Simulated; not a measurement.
# YGa, a composed functional: a self-consistent calculation at fixed positions

Program: an electronic-structure code (development build), plane waves with its own PAW datasets. The system is an isolated atom, molecule or cluster in a periodic box.

## Input

Lengths are in Å, energies in eV and positions fractional. Keys for the starting density, mixing and convergence are left out.

```yaml
crystal:
  lattice:
    - [8.991611, 0.0, 0.0]
    - [0.0, 8.475598, 0.0]
    - [0.0, 0.0, 10.621757]
  atoms:
    - { symbol: "Y", position: [0.540243447, 0.484945792, 0.631937449], spin: 2.0 }
    - { symbol: Ga, position: [0.459756553, 0.515054208, 0.368062551] }
kpoints:
  mp_grid: { grid: [1, 1, 1], shift: [0, 0, 0] }
magnetization:
  spin_polarized: true
scf:
  occupations: { method: fermi_dirac, width: 0.0821 }
hamiltonian:
  pseudopotentials: { kind: paw }
  xc:
    exchange: pbe
    correlation: pbe
    exx: { coeff: 0.393, omega: 0.299 }
basis:
  ecutwfc: 420
```

## Result

- Free energy: -7631.0713 eV per cell, -3815.5357 eV per atom (its zero depends on the PAW datasets)
- Valence electrons: 24
- k-points at the start of the run: 1
- Spin: collinear
- Total spin moment of the cell: about 2.0 μB

Electrons near each atom are the smooth valence density's integral over a sphere (radii in Å: Y 1.40, Ga 1.40). The spheres may overlap, only waves up to 11 Å⁻¹ are summed, and the values aren't ionic charges. The spin moments are the program's own, from other spheres that don't overlap.

| Atom | Electrons | Spin moment, μB |
|---|---|---|
| Y 1 | 8.69 | 0.53 |
| Ga 2 | 11.58 | 0.37 |

Long-wave Fourier components of the smooth valence density, as its integral over the cell times exp(-iG·r), in electrons:

| h k l | d, Å | Re | Im |
|---|---|---|---|
| 0 0 1 | 10.622 | -15.4 | -1.96 |
| 1 0 0 | 8.992 | -21.4 | -0.69 |
| 0 1 0 | 8.476 | -21.8 | 0.27 |
| 1 0 1 | 6.863 | 10.0 | 2.68 |
| 1 0 -1 | 6.863 | 17.6 | -1.61 |
| 0 1 1 | 6.625 | 15.5 | 2.02 |
| 0 1 -1 | 6.625 | 12.6 | -2.43 |
| 1 1 0 | 6.168 | 20.1 | 0.48 |
| 1 -1 0 | 6.168 | 19.2 | 1.05 |
| 1 1 1 | 5.334 | -10.8 | -2.72 |
| 1 1 -1 | 5.334 | -15.3 | 2.00 |
| 1 -1 1 | 5.334 | -7.61 | -3.03 |
| 1 -1 -1 | 5.334 | -17.3 | 1.48 |
| 0 0 2 | 5.311 | -1.33 | 3.34 |

This state isn't known to be the ground state.
